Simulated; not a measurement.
# SiC3H5F, BLYP: a self-consistent calculation at fixed positions

Program: an electronic-structure code (development build), plane waves with its own PAW datasets. The system is an isolated atom, molecule or cluster in a periodic box.

## Input

Lengths are in Å, energies in eV and positions fractional. Keys for the starting density, mixing and convergence are left out.

```yaml
crystal:
  lattice:
    - [14.672864, 0.0, 0.0]
    - [0.0, 14.957529, 0.0]
    - [0.0, 0.0, 14.79089]
  atoms:
    - { symbol: Si, position: [0.43400871, 0.405019626, 0.569480597] }
    - { symbol: C, position: [0.483727507, 0.446755236, 0.505795845] }
    - { symbol: C, position: [0.558285056, 0.490399974, 0.435560526] }
    - { symbol: C, position: [0.531664948, 0.593261627, 0.426362862] }
    - { symbol: H, position: [0.371436948, 0.36436792, 0.631526992] }
    - { symbol: H, position: [0.551503337, 0.446963347, 0.376006303] }
    - { symbol: H, position: [0.628563052, 0.48645079, 0.466965994] }
    - { symbol: H, position: [0.458436546, 0.589352395, 0.411343431] }
    - { symbol: F, position: [0.54919767, 0.63563208, 0.501973051] }
    - { symbol: H, position: [0.568928933, 0.615614783, 0.368473008] }
kpoints:
  mp_grid: { grid: [1, 1, 1], shift: [0.0, 0.0, 0.0] }
magnetization:
  spin_polarized: false
scf:
  occupations: { method: fermi_dirac, width: 0.0377 }
  lower_state_search: "off"
hamiltonian:
  pseudopotentials: { kind: paw }
  xc: blyp
basis:
  ecutwfc: 420
```

## Result

- Free energy: -2277.7616 eV per cell, -227.7762 eV per atom (its zero depends on the PAW datasets)
- Energy extrapolated to zero smearing: -2277.7616 eV per cell
- Valence electrons: 28
- k-points at the start of the run: 1
- Spin: not polarised

Electrons near each atom are the smooth valence density's integral over a sphere (radii in Å: Si 1.40, C 1.06, H 0.66, F 0.96). The spheres may overlap, only waves up to 11 Å⁻¹ are summed, and the values aren't ionic charges.

| Atom | Electrons |
|---|---|
| Si 1 | 4.80 |
| C 2 | 4.25 |
| C 3 | 4.37 |
| C 4 | 5.05 |
| H 5 | 0.71 |
| H 6 | 0.86 |
| H 7 | 0.83 |
| H 8 | 0.89 |
| F 9 | 6.89 |
| H 10 | 0.92 |

Long-wave Fourier components of the smooth valence density, as its integral over the cell times exp(-iG·r), in electrons:

| h k l | d, Å | Re | Im |
|---|---|---|---|
| 0 1 0 | 14.957 | -22.7 | 3.85 |
| 0 0 1 | 14.791 | -25.2 | -2.86 |
| 1 0 0 | 14.673 | -25.6 | 2.90 |
| 0 1 1 | 10.517 | 23.0 | -1.09 |
| 0 1 -1 | 10.517 | 17.8 | -6.67 |
| 1 1 0 | 10.475 | 17.4 | -6.39 |
| 1 -1 0 | 10.475 | 24.0 | 1.50 |
| 1 0 1 | 10.417 | 25.6 | 0.01 |
| 1 0 -1 | 10.417 | 20.7 | -5.72 |
| 1 1 1 | 8.548 | -20.0 | 3.02 |
| 1 1 -1 | 8.548 | -11.5 | 9.45 |
| 1 -1 1 | 8.548 | -21.4 | -3.78 |
| 1 -1 -1 | 8.548 | -21.9 | 0.67 |
| 0 2 0 | 7.479 | 10.3 | -4.41 |

This state isn't known to be the ground state.
